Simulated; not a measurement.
# Th2S2O2, B3LYP: a self-consistent calculation at fixed positions

Program: an electronic-structure code (development build), plane waves with its own PAW datasets. The cell matches entry 4329799 of the Crystallography Open Database, at 0.987 times its volume per atom.

## Input

Lengths are in Å, energies in eV and positions fractional. Keys for the starting density, mixing and convergence are left out.

```yaml
crystal:
  lattice:
    - [3.941205, 0.0, 0.0]
    - [0.0, 3.941205, 0.0]
    - [0.0, 0.0, 6.71817]
  atoms:
    - { symbol: Th, position: [0.25, 0.25, 0.20075] }
    - { symbol: Th, position: [0.75, 0.75, 0.79925] }
    - { symbol: S, position: [0.25, 0.25, 0.6383] }
    - { symbol: S, position: [0.75, 0.75, 0.3617] }
    - { symbol: O, position: [0.75, 0.25, 0.0] }
    - { symbol: O, position: [0.25, 0.75, 0.0] }
kpoints:
  mp_grid: { grid: [3, 3, 2], shift: [0, 0, 0] }
magnetization:
  spin_polarized: false
scf:
  occupations: { method: fermi_dirac }
hamiltonian:
  pseudopotentials: { kind: paw }
  xc: b3lyp
basis:
  ecutwfc: 420
```

## Result

The hybrid ran on the mesh above. Its free energy and density were then corrected to a 5×5×3 mesh, by adding the change that a BLYP run showed between the two meshes.

- Free energy: -29460.9427 eV per cell, -4910.1571 eV per atom (its zero depends on the PAW datasets)
- Valence electrons: 48
- k-points at the start of the run: 6
- Spin: not polarised

Electrons near each atom are the smooth valence density's integral over a sphere (radii in Å: Th 1.40, S 1.32, O 0.95). The spheres may overlap, only waves up to 11 Å⁻¹ are summed, and the values aren't ionic charges.

| Atom | Electrons |
|---|---|
| Th 1 | 8.50 |
| Th 2 | 8.50 |
| S 3 | 5.52 |
| S 4 | 5.52 |
| O 5 | 5.82 |
| O 6 | 5.82 |

Long-wave Fourier components of the smooth valence density, as its integral over the cell times exp(-iG·r), in electrons:

| h k l | d, Å | Re | Im |
|---|---|---|---|
| 0 0 1 | 6.718 | 10.3 | 0.00 |
| 0 1 1 | 3.399 | -4.06 | 0.00 |
| 0 1 -1 | 3.399 | 4.06 | 0.00 |
| 1 0 1 | 3.399 | -4.06 | 0.00 |
| 1 0 -1 | 3.399 | 4.06 | 0.00 |
| 0 0 2 | 3.359 | 1.00 | 0.00 |
| 1 1 0 | 2.787 | -2.63 | 0.00 |
| 1 -1 0 | 2.787 | 2.63 | 0.00 |
| 1 1 1 | 2.574 | 9.14 | 0.00 |
| 1 1 -1 | 2.574 | 9.14 | 0.00 |
| 1 -1 1 | 2.574 | -9.14 | 0.00 |
| 1 -1 -1 | 2.574 | -9.14 | 0.00 |
| 0 1 2 | 2.557 | -6.94 | 0.00 |
| 0 1 -2 | 2.557 | 6.94 | 0.00 |

This state isn't known to be the ground state.
